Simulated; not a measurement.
# RhFe, r2SCAN +U: a self-consistent calculation at fixed positions

Program: an electronic-structure code (development build), plane waves with its own PAW datasets. The cell is strained, with displaced atoms. It was generated, and needn't be a real material.

## Input

Lengths are in Å, energies in eV and positions fractional. Keys for the starting density, mixing and convergence are left out.

```yaml
crystal:
  lattice:
    - [3.003944, 0.008694, 0.003882]
    - [0.008694, 2.992826, -0.009437]
    - [0.003882, -0.009437, 3.006101]
  atoms:
    - { symbol: Rh, position: [0.503069, 0.517339, 0.479486] }
    - { symbol: Fe, position: [0.988501, 0.994729, 0.986005] }
kpoints:
  mp_grid: { grid: [6, 6, 6], shift: [0.5, 0.5, 0.0] }
magnetization:
  spin_polarized: false
scf:
  occupations: { method: fermi_dirac }
  lower_state_search: "off"
hamiltonian:
  pseudopotentials: { kind: paw }
  xc: r2scan
  hubbard:
    projectors: all-electron-ortho-atomic
    sites:
      - { species: Fe, l: d, u_eff: 5.13 }
      - { species: Rh, l: d, u_eff: 3.07 }
basis:
  ecutwfc: 500
```

## Result

- Free energy: -10892.8462 eV per cell, -5446.4231 eV per atom (its zero depends on the PAW datasets)
- Energy extrapolated to zero smearing: -10892.7724 eV per cell
- Valence electrons: 33
- k-points at the start of the run: 108
- Spin: not polarised

Electrons near each atom are the smooth valence density's integral over a sphere (radii in Å: Rh 1.40, Fe 1.40). The spheres may overlap, only waves up to 11 Å⁻¹ are summed, and the values aren't ionic charges.

| Atom | Electrons |
|---|---|
| Rh 1 | 16.43 |
| Fe 2 | 15.68 |

Eigenvalues of the Hubbard occupation matrices (for one spin):

- Rh 1 4d: 0.84 0.84 0.85 0.86 0.86
- Fe 2 3d: 0.44 0.44 0.45 0.99 0.99

Long-wave Fourier components of the smooth valence density, as the integral over the cell of the density times exp(-iG·r), in electrons:

| h k l | d, Å | Re | Im |
|---|---|---|---|
| 0 0 1 | 3.006 | 0.69 | -0.39 |
| 1 0 0 | 3.004 | 0.63 | 1.04 |
| 0 1 0 | 2.993 | 0.73 | 1.56 |
| 1 0 1 | 2.128 | 16.0 | 2.21 |
| 0 1 -1 | 2.128 | 16.0 | -2.20 |
| 1 1 0 | 2.126 | 16.0 | 0.01 |
| 1 0 -1 | 2.122 | 16.0 | -1.21 |
| 0 1 1 | 2.114 | 16.0 | 1.21 |
| 1 -1 0 | 2.114 | 16.0 | 0.99 |
| 1 1 -1 | 1.738 | 2.14 | 1.45 |
| 1 -1 1 | 1.734 | 2.04 | -0.22 |
| 1 1 1 | 1.734 | 1.84 | 1.37 |
| 1 -1 -1 | 1.724 | 1.98 | -0.15 |
| 0 0 2 | 1.503 | 9.70 | 2.04 |

A later search on this cell and these settings reached a lower state, so the state above isn't the ground state. Spin polarisation was switched off, and a magnetic state may lie much lower.
